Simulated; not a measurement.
# AuCoO2, r2SCAN with spin-orbit coupling: a self-consistent calculation at fixed positions

Program: an electronic-structure code (development build), plane waves with its own PAW datasets. The cell is a known structure type with other elements put in, then strained and with its atoms displaced. It was generated, and needn't be a real material.

## Input

Lengths are in Å, energies in eV and positions fractional. Keys for the starting density, mixing and convergence are left out.

```yaml
crystal:
  lattice:
    - [0.729963, -2.885052, 0.066782]
    - [0.69014, -1.305694, -2.507995]
    - [5.450295, 2.838447, 0.002254]
  atoms:
    - { symbol: Au, position: [0.962775, 0.985591, 0.009066] }
    - { symbol: Co, position: [0.003611, 0.487073, 0.470566] }
    - { symbol: O, position: [0.241797, 0.920614, 0.305353] }
    - { symbol: O, position: [0.783018, 0.091201, 0.683227] }
kpoints:
  mp_grid: { grid: [7, 7, 3], shift: [0.0, 0.5, 0.5] }
magnetization:
  noncollinear: true
  spin_orbit: true
scf:
  occupations: { method: fermi_dirac }
hamiltonian:
  pseudopotentials: { kind: paw_fr }
  xc: r2scan
basis:
  ecutwfc: 500
```

## Result

- Free energy: -19402.4198 eV per cell, -4850.6050 eV per atom (its zero depends on the PAW datasets)
- Energy extrapolated to zero smearing: -19402.4027 eV per cell
- Valence electrons: 48
- k-points at the start of the run: 74
- Spin: spinor wavefunctions, with every site's spin moment under 0.01 μB

Electrons near each atom are the smooth valence density's integral over a sphere (radii in Å: Au 1.40, Co 1.39, O 0.95). The spheres may overlap, only waves up to 11 Å⁻¹ are summed, and the values aren't ionic charges.

| Atom | Electrons |
|---|---|
| Au 1 | 18.51 |
| Co 2 | 16.92 |
| O 3 | 5.89 |
| O 4 | 5.68 |

Long-wave Fourier components of the smooth valence density, as its integral over the cell times exp(-iG·r), in electrons:

| h k l | d, Å | Re | Im |
|---|---|---|---|
| 0 0 1 | 5.929 | -2.82 | -3.88 |
| 0 0 2 | 2.965 | 16.9 | 2.66 |
| 1 0 -1 | 2.585 | 5.15 | 4.47 |
| 0 1 0 | 2.542 | 5.10 | -0.28 |
| 1 0 0 | 2.530 | 21.8 | 1.91 |
| 1 1 0 | 2.504 | 2.58 | 1.84 |
| 0 1 1 | 2.455 | 21.3 | 3.22 |
| 1 1 -1 | 2.424 | 23.2 | 1.50 |
| 1 0 -2 | 2.236 | 12.2 | -0.35 |
| 0 1 -1 | 2.233 | 13.2 | 0.57 |
| 1 1 1 | 2.205 | 11.5 | 5.19 |
| 1 0 1 | 2.133 | -8.51 | 0.01 |
| 0 1 2 | 2.067 | -7.46 | -4.70 |
| 1 1 -2 | 2.051 | -8.69 | 7.30 |

A later search on this cell and these settings reached a state 29 meV per atom lower, so the state above isn't the ground state.
